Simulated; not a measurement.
# S4, a composed functional: a self-consistent calculation at fixed positions

Program: an electronic-structure code (development build), plane waves with its own PAW datasets. The cell is a known structure type with other elements put in, then strained and with its atoms displaced. It was generated, and needn't be a real material.

## Input

Lengths are in Å, energies in eV and positions fractional. Keys for the starting density, mixing and convergence are left out.

```yaml
crystal:
  lattice:
    - [1.543318, 2.692895, 0.029005]
    - [-1.590096, 2.719902, 0.054418]
    - [-0.082294, 0.155972, 10.41437]
  atoms:
    - { symbol: S, position: [0.030984, 0.878103, 0.00781] }
    - { symbol: S, position: [0.996983, 0.04277, 0.471931] }
    - { symbol: S, position: [0.197792, 0.354073, 0.773974] }
    - { symbol: S, position: [0.717616, 0.595708, 0.242955] }
kpoints:
  mp_grid: { grid: [5, 5, 1], shift: [0, 0, 0] }
magnetization:
  spin_polarized: false
scf:
  occupations: { method: fermi_dirac }
hamiltonian:
  pseudopotentials: { kind: paw }
  xc: { exchange: pbe, correlation: pbe, exx: { coeff: 0.325 } }
basis:
  ecutwfc: 420
```

## Result

The hybrid ran on the mesh above. Its free energy and density were then corrected to a 7×7×2 mesh, by adding the change that a PBE run showed between the two meshes.

- Free energy: -3602.7114 eV per cell, -900.6778 eV per atom (its zero depends on the PAW datasets)
- Valence electrons: 24
- k-points at the start of the run: 13
- Spin: not polarised

Electrons near each atom are the smooth valence density's integral over a sphere (radii in Å: S 1.32). The spheres may overlap, only waves up to 11 Å⁻¹ are summed, and the values aren't ionic charges.

| Atom | Electrons |
|---|---|
| S 1 | 4.72 |
| S 2 | 4.73 |
| S 3 | 4.72 |
| S 4 | 4.73 |

Long-wave Fourier components of the smooth valence density, as its integral over the cell times exp(-iG·r), in electrons:

| h k l | d, Å | Re | Im |
|---|---|---|---|
| 0 0 1 | 10.410 | 1.15 | -1.30 |
| 0 0 2 | 5.205 | -0.09 | 2.03 |
| 0 0 3 | 3.470 | -1.36 | -1.69 |
| 0 1 0 | 2.731 | 0.49 | 0.35 |
| 1 1 0 | 2.705 | 0.94 | -0.57 |
| 1 0 0 | 2.691 | 4.09 | -0.27 |
| 0 1 1 | 2.661 | 1.86 | 1.61 |
| 1 1 1 | 2.638 | -2.81 | 0.01 |
| 0 1 -1 | 2.623 | -3.14 | 1.58 |
| 1 0 1 | 2.607 | 3.44 | -0.05 |
| 1 0 -1 | 2.605 | -3.43 | -1.11 |
| 0 0 4 | 2.602 | 6.42 | 0.12 |
| 1 1 -1 | 2.599 | 1.71 | 2.83 |
| 0 1 2 | 2.448 | 5.35 | 1.28 |

This state isn't known to be the ground state.
